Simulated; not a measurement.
# Ge3Y3Ag3, PBE: a self-consistent calculation at fixed positions

Program: an electronic-structure code (development build), plane waves with its own PAW datasets. The cell is a known structure type with other elements put in, at an estimated volume. It was generated, and needn't be a real material.

## Input

Lengths are in Å, energies in eV and positions fractional. Keys for the starting density, mixing and convergence are left out.

```yaml
crystal:
  lattice:
    - [7.257499, 0.0, 0.0]
    - [-3.62875, 6.285181, 0.0]
    - [0.0, 0.0, 4.259062]
  atoms:
    - { symbol: Ge, position: [0.0, 0.0, 0.0] }
    - { symbol: "Y", position: [0.58159, 0.0, 0.0] }
    - { symbol: "Y", position: [0.41841, 0.41841, 0.0] }
    - { symbol: "Y", position: [0.0, 0.58159, 0.0] }
    - { symbol: Ge, position: [0.3333, 0.6667, 0.5] }
    - { symbol: Ge, position: [0.6667, 0.3333, 0.5] }
    - { symbol: Ag, position: [0.25011, 0.0, 0.5] }
    - { symbol: Ag, position: [0.74989, 0.74989, 0.5] }
    - { symbol: Ag, position: [0.0, 0.25011, 0.5] }
kpoints:
  mp_grid: { grid: [3, 3, 4], shift: [0.0, 0.0, 0.0] }
magnetization:
  spin_polarized: false
scf:
  occupations: { method: fermi_dirac, width: 0.0754 }
  lower_state_search: "off"
hamiltonian:
  pseudopotentials: { kind: paw }
  xc: pbe
basis:
  ecutwfc: 420
```

## Result

- Free energy: -47208.6446 eV per cell, -5245.4050 eV per atom (its zero depends on the PAW datasets)
- Energy extrapolated to zero smearing: -47208.6215 eV per cell
- Valence electrons: 132
- k-points at the start of the run: 12
- Spin: not polarised

Electrons near each atom are the smooth valence density's integral over a sphere (radii in Å: Ge 1.40, Y 1.40, Ag 1.40). The spheres may overlap, only waves up to 11 Å⁻¹ are summed, and the values aren't ionic charges.

| Atom | Electrons |
|---|---|
| Ge 1 | 12.95 |
| Y 2 | 8.82 |
| Y 3 | 8.82 |
| Y 4 | 8.82 |
| Ge 5 | 13.08 |
| Ge 6 | 13.08 |
| Ag 7 | 18.04 |
| Ag 8 | 18.04 |
| Ag 9 | 18.04 |

Long-wave Fourier components of the smooth valence density, as its integral over the cell times exp(-iG·r), in electrons:

| h k l | d, Å | Re | Im |
|---|---|---|---|
| 0 1 0 | 6.285 | 10.4 | 0.00 |
| 1 0 0 | 6.285 | 10.4 | 0.00 |
| 1 -1 0 | 6.285 | 10.4 | 0.00 |
| 0 0 1 | 4.259 | -35.8 | 0.00 |
| 1 1 0 | 3.629 | 10.2 | -16.8 |
| 1 -2 0 | 3.629 | 10.2 | -16.8 |
| 2 -1 0 | 3.629 | 10.2 | 16.8 |
| 0 1 1 | 3.526 | 2.58 | 0.00 |
| 0 1 -1 | 3.526 | 2.58 | 0.00 |
| 1 0 1 | 3.526 | 2.58 | 0.00 |
| 1 0 -1 | 3.526 | 2.58 | 0.00 |
| 1 -1 1 | 3.526 | 2.59 | 0.00 |
| 1 -1 -1 | 3.526 | 2.59 | 0.00 |
| 0 2 0 | 3.143 | -1.99 | 0.00 |

This state isn't known to be the ground state.
